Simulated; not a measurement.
# Sn2P2As6H2, a composed functional: a self-consistent calculation at fixed positions

Program: an electronic-structure code (development build), plane waves with its own PAW datasets. The cell is a known structure type with other elements put in, at an estimated volume. It was generated, and needn't be a real material.

## Input

Lengths are in Å, energies in eV and positions fractional. Keys for the starting density, mixing and convergence are left out.

```yaml
crystal:
  lattice:
    - [5.336316, 0.0, 4.589866]
    - [4.04328, -7.055354, 0.0]
    - [2.750244, 0.0, -4.589866]
  atoms:
    - { symbol: Sn, position: [0.75608, 0.27076, 0.82781] }
    - { symbol: Sn, position: [0.02684, 0.72924, 0.59857] }
    - { symbol: P, position: [0.36444, 0.27832, 0.25664] }
    - { symbol: P, position: [0.64276, 0.72168, 0.03496] }
    - { symbol: As, position: [0.5957, 0.1586, 0.1785] }
    - { symbol: As, position: [0.7543, 0.8414, 0.8371] }
    - { symbol: As, position: [0.1453, 0.4368, 0.9722] }
    - { symbol: As, position: [0.5821, 0.5632, 0.909] }
    - { symbol: As, position: [0.4087, 0.3864, 0.4878] }
    - { symbol: As, position: [0.7951, 0.6136, 0.3742] }
    - { symbol: H, position: [0.266069, 0.142695, 0.379475] }
    - { symbol: H, position: [0.408764, 0.857305, 0.02217] }
kpoints:
  mp_grid: { grid: [3, 3, 4], shift: [0.5, 0.0, 0.5] }
magnetization:
  spin_polarized: false
scf:
  occupations: { method: fermi_dirac }
  lower_state_search: "off"
hamiltonian:
  pseudopotentials: { kind: paw }
  xc: { exchange: r2scan, correlation: pbe }
basis:
  ecutwfc: 500
```

## Result

- Free energy: -42781.1222 eV per cell, -3565.0935 eV per atom (its zero depends on the PAW datasets)
- Energy extrapolated to zero smearing: -42781.0085 eV per cell
- Valence electrons: 130
- k-points at the start of the run: 18
- Spin: not polarised

Electrons near each atom are the smooth valence density's integral over a sphere (radii in Å: Sn 1.40, P 1.39, As 1.40, H 0.66). The spheres may overlap, only waves up to 11 Å⁻¹ are summed, and the values aren't ionic charges.

| Atom | Electrons |
|---|---|
| Sn 1 | 12.37 |
| Sn 2 | 12.37 |
| P 3 | 9.04 |
| P 4 | 9.04 |
| As 5 | 14.89 |
| As 6 | 14.89 |
| As 7 | 14.93 |
| As 8 | 14.93 |
| As 9 | 14.95 |
| As 10 | 14.95 |
| H 11 | 0.66 |
| H 12 | 0.66 |

Long-wave Fourier components of the smooth valence density, as its integral over the cell times exp(-iG·r), in electrons:

| h k l | d, Å | Re | Im |
|---|---|---|---|
| 0 1 0 | 7.055 | -34.8 | 0.00 |
| 1 0 0 | 6.225 | -15.4 | 31.3 |
| 1 1 0 | 6.225 | -15.4 | 31.3 |
| 0 0 1 | 4.939 | 13.3 | 9.77 |
| 0 1 1 | 4.939 | -13.3 | -9.77 |
| 1 2 0 | 3.893 | 16.0 | -11.4 |
| 1 -1 0 | 3.893 | 16.0 | -11.4 |
| 1 -1 -1 | 3.847 | 4.56 | 23.1 |
| 1 1 -1 | 3.847 | -4.56 | -23.1 |
| 0 2 0 | 3.528 | -12.9 | 0.00 |
| 0 2 1 | 3.510 | -14.1 | -3.51 |
| 0 1 -1 | 3.510 | 14.1 | -3.51 |
| 2 1 0 | 3.468 | -1.99 | 1.52 |
| 1 0 1 | 3.408 | -14.1 | 20.7 |

This state isn't known to be the ground state.
